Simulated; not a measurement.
# WSr2O6Ir, HSE06: a self-consistent calculation at fixed positions

Program: an electronic-structure code (development build), plane waves with its own PAW datasets. The cell is a known structure type with other elements put in, then strained and with its atoms displaced. It was generated, and needn't be a real material.

## Input

Lengths are in Å, energies in eV and positions fractional. Keys for the starting density, mixing and convergence are left out.

```yaml
crystal:
  lattice:
    - [0.000777, 3.912829, 3.910229]
    - [3.909556, -0.000296, 3.911302]
    - [3.908367, 3.912712, 0.000893]
  atoms:
    - { symbol: W, position: [0.01263, 0.016787, 0.977955] }
    - { symbol: Sr, position: [0.25978, 0.175777, 0.297434] }
    - { symbol: Sr, position: [0.763208, 0.758578, 0.723336] }
    - { symbol: O, position: [0.710738, 0.212948, 0.331543] }
    - { symbol: O, position: [0.265543, 0.709842, 0.240989] }
    - { symbol: O, position: [0.202694, 0.739322, 0.759784] }
    - { symbol: O, position: [0.743503, 0.277536, 0.744347] }
    - { symbol: O, position: [0.286208, 0.234404, 0.71875] }
    - { symbol: O, position: [0.783827, 0.789837, 0.203598] }
    - { symbol: Ir, position: [0.52583, 0.533365, 0.475997] }
kpoints:
  mp_grid: { grid: [2, 2, 2], shift: [0, 0, 0] }
magnetization:
  spin_polarized: false
scf:
  occupations: { method: fermi_dirac, width: 0.0397 }
hamiltonian:
  pseudopotentials: { kind: paw }
  xc: hse06
basis:
  ecutwfc: 420
```

## Result

The hybrid ran on the mesh above. Its free energy and density were then corrected to a 4×4×4 mesh, by adding the change that a PBE run showed between the two meshes.

- Free energy: -32822.0307 eV per cell, -3282.2031 eV per atom (its zero depends on the PAW datasets)
- Valence electrons: 87
- k-points at the start of the run: 8
- Spin: not polarised

Electrons near each atom are the smooth valence density's integral over a sphere (radii in Å: W 1.40, Sr 1.40, O 0.95, Ir 1.40). The spheres may overlap, only waves up to 11 Å⁻¹ are summed, and the values aren't ionic charges.

| Atom | Electrons |
|---|---|
| W 1 | 13.39 |
| Sr 2 | 8.12 |
| Sr 3 | 8.13 |
| O 4 | 5.82 |
| O 5 | 5.80 |
| O 6 | 5.86 |
| O 7 | 5.87 |
| O 8 | 5.79 |
| O 9 | 5.93 |
| Ir 10 | 16.83 |

Long-wave Fourier components of the smooth valence density, as its integral over the cell times exp(-iG·r), in electrons:

| h k l | d, Å | Re | Im |
|---|---|---|---|
| 0 1 0 | 4.517 | 1.10 | 2.32 |
| 1 1 1 | 4.516 | -2.04 | 2.12 |
| 1 0 0 | 4.515 | -3.28 | 1.42 |
| 0 0 1 | 4.515 | -7.79 | 0.40 |
| 1 0 1 | 3.913 | 19.3 | 1.98 |
| 1 1 0 | 3.910 | 18.7 | -0.39 |
| 0 1 1 | 3.909 | 19.0 | 1.81 |
| 0 1 -1 | 2.766 | 12.9 | 3.30 |
| 2 1 1 | 2.766 | 14.3 | 1.08 |
| 1 -1 0 | 2.765 | 14.9 | -3.28 |
| 1 1 2 | 2.765 | 15.8 | 1.93 |
| 1 2 1 | 2.765 | 14.0 | -3.30 |
| 1 0 -1 | 2.764 | 16.8 | -5.62 |
| 1 -1 1 | 2.359 | 1.06 | 0.07 |

This state isn't known to be the ground state.
